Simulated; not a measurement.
# NH2, HSE06: a self-consistent calculation at fixed positions

Program: an electronic-structure code (development build), plane waves with its own PAW datasets. The system is an isolated atom, molecule or cluster in a periodic box.

## Input

Lengths are in Å, energies in eV and positions fractional. Keys for the starting density, mixing and convergence are left out.

```yaml
crystal:
  lattice:
    - [9.447472, 0.0, 0.0]
    - [0.0, 9.198465, 0.0]
    - [0.0, 0.0, 9.392044]
  atoms:
    - { symbol: "N", position: [0.460636299, 0.525765811, 0.458917742], spin: 1.0 }
    - { symbol: H, position: [0.433850179, 0.466657024, 0.544481548], spin: 0.0 }
    - { symbol: H, position: [0.566149821, 0.533342976, 0.455518452], spin: 0.0 }
kpoints:
  mp_grid: { grid: [1, 1, 1], shift: [0, 0, 0] }
magnetization:
  spin_polarized: true
scf:
  occupations: { method: gaussian, width: 0.0135 }
hamiltonian:
  pseudopotentials: { kind: paw }
  xc: hse06
basis:
  ecutwfc: 420
```

## Result

- Free energy: -414.1243 eV per cell, -138.0414 eV per atom (its zero depends on the PAW datasets)
- Valence electrons: 7
- k-points at the start of the run: 1
- Spin: collinear
- Total spin moment of the cell: about 1.0 μB

Electrons near each atom are the smooth valence density's integral over a sphere (radii in Å: N 1.02, H 0.66). The spheres may overlap, only waves up to 11 Å⁻¹ are summed, and the values aren't ionic charges. The spin moments are the program's own, from other spheres that don't overlap.

| Atom | Electrons | Spin moment, μB |
|---|---|---|
| N 1 | 5.02 | 0.23 |
| H 2 | 1.00 | -0.01 |
| H 3 | 1.00 | -0.01 |

Long-wave Fourier components of the smooth valence density, as its integral over the cell times exp(-iG·r), in electrons:

| h k l | d, Å | Re | Im |
|---|---|---|---|
| 1 0 0 | 9.447 | -6.38 | -1.30 |
| 0 0 1 | 9.392 | -6.43 | -1.36 |
| 0 1 0 | 9.198 | -6.56 | 0.86 |
| 1 0 1 | 6.661 | 5.66 | 2.43 |
| 1 0 -1 | 6.661 | 6.07 | -0.05 |
| 1 1 0 | 6.591 | 6.10 | 0.43 |
| 1 -1 0 | 6.591 | 5.87 | 2.00 |
| 0 1 1 | 6.572 | 6.34 | 0.49 |
| 0 1 -1 | 6.572 | 5.72 | -2.05 |
| 1 1 1 | 5.395 | -5.70 | -1.62 |
| 1 1 -1 | 5.395 | -5.51 | 0.82 |
| 1 -1 1 | 5.395 | -4.94 | -2.92 |
| 1 -1 -1 | 5.395 | -5.88 | -0.73 |
| 2 0 0 | 4.724 | 4.82 | 2.16 |

This state isn't known to be the ground state.
